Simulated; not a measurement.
# La2Cu2Sb4, a composed functional: a self-consistent calculation at fixed positions

Program: an electronic-structure code (development build), plane waves with its own PAW datasets. The cell is a known structure type with other elements put in, at an estimated volume. It was generated, and needn't be a real material.

## Input

Lengths are in Å, energies in eV and positions fractional. Keys for the starting density, mixing and convergence are left out.

```yaml
crystal:
  lattice:
    - [4.365045, 0.0, 0.0]
    - [0.0, 4.365045, 0.0]
    - [0.0, 0.0, 10.140558]
  atoms:
    - { symbol: La, position: [0.25, 0.25, 0.7448] }
    - { symbol: La, position: [0.75, 0.75, 0.2552] }
    - { symbol: Cu, position: [0.75, 0.25, 0.0] }
    - { symbol: Cu, position: [0.25, 0.75, 0.0] }
    - { symbol: Sb, position: [0.75, 0.25, 0.5] }
    - { symbol: Sb, position: [0.25, 0.75, 0.5] }
    - { symbol: Sb, position: [0.25, 0.25, 0.1645] }
    - { symbol: Sb, position: [0.75, 0.75, 0.8355] }
kpoints:
  mp_grid: { grid: [3, 3, 1], shift: [0, 0, 0] }
magnetization:
  spin_polarized: false
scf:
  occupations: { method: fermi_dirac }
hamiltonian:
  pseudopotentials: { kind: paw }
  xc:
    exchange: pbe
    correlation: pbe
    exx: { coeff: 0.384, omega: 0.328 }
basis:
  ecutwfc: 420
```

## Result

The hybrid ran on the mesh above. Its free energy and density were then corrected to a 4×4×2 mesh, by adding the change that a PBE run showed between the two meshes.

- Free energy: -51732.6264 eV per cell, -6466.5783 eV per atom (its zero depends on the PAW datasets)
- Valence electrons: 120
- k-points at the start of the run: 3
- Spin: not polarised

Electrons near each atom are the smooth valence density's integral over a sphere (radii in Å: La 1.40, Cu 1.40, Sb 1.40). The spheres may overlap, only waves up to 11 Å⁻¹ are summed, and the values aren't ionic charges.

| Atom | Electrons |
|---|---|
| La 1 | 8.19 |
| La 2 | 8.19 |
| Cu 3 | 18.46 |
| Cu 4 | 18.46 |
| Sb 5 | 13.11 |
| Sb 6 | 13.11 |
| Sb 7 | 13.22 |
| Sb 8 | 13.22 |

Long-wave Fourier components of the smooth valence density, as its integral over the cell times exp(-iG·r), in electrons:

| h k l | d, Å | Re | Im |
|---|---|---|---|
| 0 0 1 | 10.141 | 22.5 | 0.00 |
| 0 0 2 | 5.070 | 32.3 | 0.00 |
| 0 1 1 | 4.009 | -7.00 | 0.00 |
| 0 1 -1 | 4.009 | 7.00 | 0.00 |
| 1 0 1 | 4.009 | -7.00 | 0.00 |
| 1 0 -1 | 4.009 | 7.00 | 0.00 |
| 0 0 3 | 3.380 | -7.09 | 0.00 |
| 0 1 2 | 3.308 | -17.5 | 0.00 |
| 0 1 -2 | 3.308 | 17.5 | 0.00 |
| 1 0 2 | 3.308 | -17.5 | 0.00 |
| 1 0 -2 | 3.308 | 17.5 | 0.00 |
| 1 1 0 | 3.087 | 21.5 | 0.00 |
| 1 -1 0 | 3.087 | -21.5 | 0.00 |
| 1 1 1 | 2.953 | 2.84 | 0.00 |

This state isn't known to be the ground state.
